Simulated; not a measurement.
# RhSn4, r2SCAN: a self-consistent calculation at fixed positions

Program: an electronic-structure code (development build), plane waves with its own PAW datasets. The cell is a crystal's, with a point defect. It was generated, and needn't be a real material.

## Input

Lengths are in Å, energies in eV and positions fractional. Keys for the starting density, mixing and convergence are left out.

```yaml
crystal:
  lattice:
    - [-3.138999, 3.090223, 2.808621]
    - [3.112012, -3.13146, 2.824777]
    - [3.159557, 3.152018, -2.855375]
  atoms:
    - { symbol: Rh, position: [0.218238, 0.220773, 0.935972] }
    - { symbol: Sn, position: [0.663298, 0.180036, 0.832701] }
    - { symbol: Sn, position: [0.233289, 0.423517, 0.551798] }
    - { symbol: Sn, position: [0.30819, 0.841706, 0.127389] }
    - { symbol: Sn, position: [0.812862, 0.62414, 0.451907] }
kpoints:
  mp_grid: { grid: [4, 4, 4], shift: [0.5, 0.0, 0.5] }
magnetization:
  spin_polarized: false
scf:
  occupations: { method: fermi_dirac }
  lower_state_search: "off"
hamiltonian:
  pseudopotentials: { kind: paw }
  xc: r2scan
basis:
  ecutwfc: 500
```

## Result

- Free energy: -30569.4897 eV per cell, -6113.8979 eV per atom (its zero depends on the PAW datasets)
- Energy extrapolated to zero smearing: -30569.4494 eV per cell
- Valence electrons: 73
- k-points at the start of the run: 32
- Spin: not polarised

Electrons near each atom are the smooth valence density's integral over a sphere (radii in Å: Rh 1.40, Sn 1.40). The spheres may overlap, only waves up to 11 Å⁻¹ are summed, and the values aren't ionic charges.

| Atom | Electrons |
|---|---|
| Rh 1 | 16.52 |
| Sn 2 | 12.32 |
| Sn 3 | 12.34 |
| Sn 4 | 12.29 |
| Sn 5 | 12.32 |

Long-wave Fourier components of the smooth valence density, as the integral over the cell of the density times exp(-iG·r), in electrons:

| h k l | d, Å | Re | Im |
|---|---|---|---|
| 0 0 1 | 4.438 | 5.07 | 7.21 |
| 1 -1 0 | 4.410 | 0.70 | -3.05 |
| 0 1 -1 | 4.213 | 0.86 | -13.1 |
| 1 0 -1 | 4.211 | -4.26 | -11.9 |
| 0 1 0 | 4.171 | -3.97 | -11.3 |
| 1 0 0 | 4.151 | -1.31 | -14.5 |
| 1 -1 -1 | 3.136 | -0.14 | -4.57 |
| 1 -1 1 | 3.121 | -10.9 | 1.59 |
| 1 1 -1 | 2.816 | 18.9 | -5.40 |
| 1 0 -2 | 2.529 | 18.8 | -10.9 |
| 0 1 -2 | 2.526 | -22.3 | -2.60 |
| 1 -2 1 | 2.507 | 15.6 | 12.3 |
| 2 -1 -1 | 2.505 | -21.8 | -7.89 |
| 1 -2 0 | 2.502 | -16.9 | 5.41 |

This state isn't known to be the ground state.
